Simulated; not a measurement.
# Bi4P6, HSE06: a self-consistent calculation at fixed positions

Program: an electronic-structure code (development build), plane waves with its own PAW datasets. The cell is a known structure type with other elements put in, at an estimated volume. It was generated, and needn't be a real material.

## Input

Lengths are in Å, energies in eV and positions fractional. Keys for the starting density, mixing and convergence are left out.

```yaml
crystal:
  lattice:
    - [6.066713, 0.0, 0.0]
    - [0.0, 6.066713, 0.0]
    - [0.0, 0.0, 6.066713]
  atoms:
    - { symbol: Bi, position: [0.5, 0.5, 0.5] }
    - { symbol: Bi, position: [0.5, 0.0, 0.0] }
    - { symbol: Bi, position: [0.0, 0.0, 0.5] }
    - { symbol: Bi, position: [0.0, 0.5, 0.0] }
    - { symbol: P, position: [0.25, 0.75, 0.75] }
    - { symbol: P, position: [0.25, 0.75, 0.25] }
    - { symbol: P, position: [0.75, 0.25, 0.75] }
    - { symbol: P, position: [0.25, 0.25, 0.75] }
    - { symbol: P, position: [0.75, 0.25, 0.25] }
    - { symbol: P, position: [0.75, 0.75, 0.25] }
kpoints:
  mp_grid: { grid: [2, 2, 2], shift: [0, 0, 0] }
magnetization:
  spin_polarized: false
scf:
  occupations: { method: gaussian, width: 0.035 }
hamiltonian:
  pseudopotentials: { kind: paw }
  xc: hse06
basis:
  ecutwfc: 420
```

## Result

The hybrid ran on the mesh above. Its free energy and density were then corrected to a 3×3×3 mesh, by adding the change that a PBE run showed between the two meshes.

- Free energy: -54127.1144 eV per cell, -5412.7114 eV per atom (its zero depends on the PAW datasets)
- Valence electrons: 90
- k-points at the start of the run: 4
- Spin: not polarised

Electrons near each atom are the smooth valence density's integral over a sphere (radii in Å: Bi 1.40, P 1.39). The spheres may overlap, only waves up to 11 Å⁻¹ are summed, and the values aren't ionic charges.

| Atom | Electrons |
|---|---|
| Bi 1 | 13.04 |
| Bi 2 | 13.04 |
| Bi 3 | 13.04 |
| Bi 4 | 13.04 |
| P 5 | 4.56 |
| P 6 | 4.56 |
| P 7 | 4.56 |
| P 8 | 4.56 |
| P 9 | 4.56 |
| P 10 | 4.56 |

Long-wave Fourier components of the smooth valence density, as its integral over the cell times exp(-iG·r), in electrons:

| h k l | d, Å | Re | Im |
|---|---|---|---|
| 0 1 1 | 4.290 | 6.08 | 0.00 |
| 0 1 -1 | 4.290 | -6.08 | 0.00 |
| 1 0 1 | 4.290 | 6.08 | 0.00 |
| 1 0 -1 | 4.290 | -6.08 | 0.00 |
| 1 1 0 | 4.290 | 6.08 | 0.00 |
| 1 -1 0 | 4.290 | -6.08 | 0.00 |
| 1 1 1 | 3.503 | -36.5 | 0.00 |
| 1 1 -1 | 3.503 | -36.5 | 0.00 |
| 1 -1 1 | 3.503 | -36.5 | 0.00 |
| 1 -1 -1 | 3.503 | -36.5 | 0.00 |
| 0 0 2 | 3.033 | 21.1 | 0.00 |
| 0 2 0 | 3.033 | 21.1 | 0.00 |
| 2 0 0 | 3.033 | 21.1 | 0.00 |
| 1 1 2 | 2.477 | -2.04 | 0.00 |

This state isn't known to be the ground state.
